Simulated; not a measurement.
# Ni2Si2Nd, PBE: a self-consistent calculation at fixed positions

Program: an electronic-structure code (development build), plane waves with its own PAW datasets. The cell is disordered. It was generated, and needn't be a real material.

## Input

Lengths are in Å, energies in eV and positions fractional. Keys for the starting density, mixing and convergence are left out.

```yaml
crystal:
  lattice:
    - [4.126469, -0.101221, 0.329362]
    - [-0.508524, 4.873031, -0.108971]
    - [-0.030074, -0.900515, 3.977405]
  atoms:
    - { symbol: Ni, position: [0.418238, 0.871195, 0.675295] }
    - { symbol: Ni, position: [0.152066, 0.312373, 0.689445] }
    - { symbol: Si, position: [0.901367, 0.897727, 0.904917] }
    - { symbol: Si, position: [0.252614, 0.727794, 0.14859] }
    - { symbol: Nd, position: [0.695172, 0.396817, 0.254775] }
kpoints:
  mp_grid: { grid: [5, 4, 5], shift: [0.0, 0.0, 0.5] }
magnetization:
  spin_polarized: false
scf:
  occupations: { method: fermi_dirac }
  lower_state_search: "off"
hamiltonian:
  pseudopotentials: { kind: paw }
  xc: pbe
basis:
  ecutwfc: 420
```

## Result

- Free energy: -20281.2434 eV per cell, -4056.2487 eV per atom (its zero depends on the PAW datasets)
- Energy extrapolated to zero smearing: -20280.9677 eV per cell
- Valence electrons: 58
- k-points at the start of the run: 51
- Spin: not polarised

Electrons near each atom are the smooth valence density's integral over a sphere (radii in Å: Ni 1.38, Si 1.40, Nd 1.40). The spheres may overlap, only waves up to 11 Å⁻¹ are summed, and the values aren't ionic charges.

| Atom | Electrons |
|---|---|
| Ni 1 | 18.17 |
| Ni 2 | 17.62 |
| Si 3 | 3.79 |
| Si 4 | 3.94 |
| Nd 5 | 11.74 |

Long-wave Fourier components of the smooth valence density, as its integral over the cell times exp(-iG·r), in electrons:

| h k l | d, Å | Re | Im |
|---|---|---|---|
| 0 1 0 | 4.725 | -1.43 | -5.33 |
| 1 0 0 | 4.102 | -5.90 | -12.5 |
| 0 0 1 | 3.954 | -9.96 | 18.4 |
| 0 1 -1 | 3.455 | -0.60 | -8.83 |
| 1 -1 0 | 3.290 | -8.18 | 9.42 |
| 1 1 0 | 2.935 | -9.79 | -18.4 |
| 1 0 1 | 2.915 | 24.1 | 6.05 |
| 1 -1 1 | 2.821 | -16.1 | -7.38 |
| 1 0 -1 | 2.783 | -17.2 | 7.43 |
| 0 1 1 | 2.735 | -1.89 | 9.58 |
| 1 1 -1 | 2.494 | -4.13 | 25.2 |
| 0 2 0 | 2.363 | -7.99 | 24.8 |
| 1 -1 -1 | 2.313 | 19.1 | -2.64 |
| 0 2 -1 | 2.275 | 17.2 | 0.79 |

This state isn't known to be the ground state.
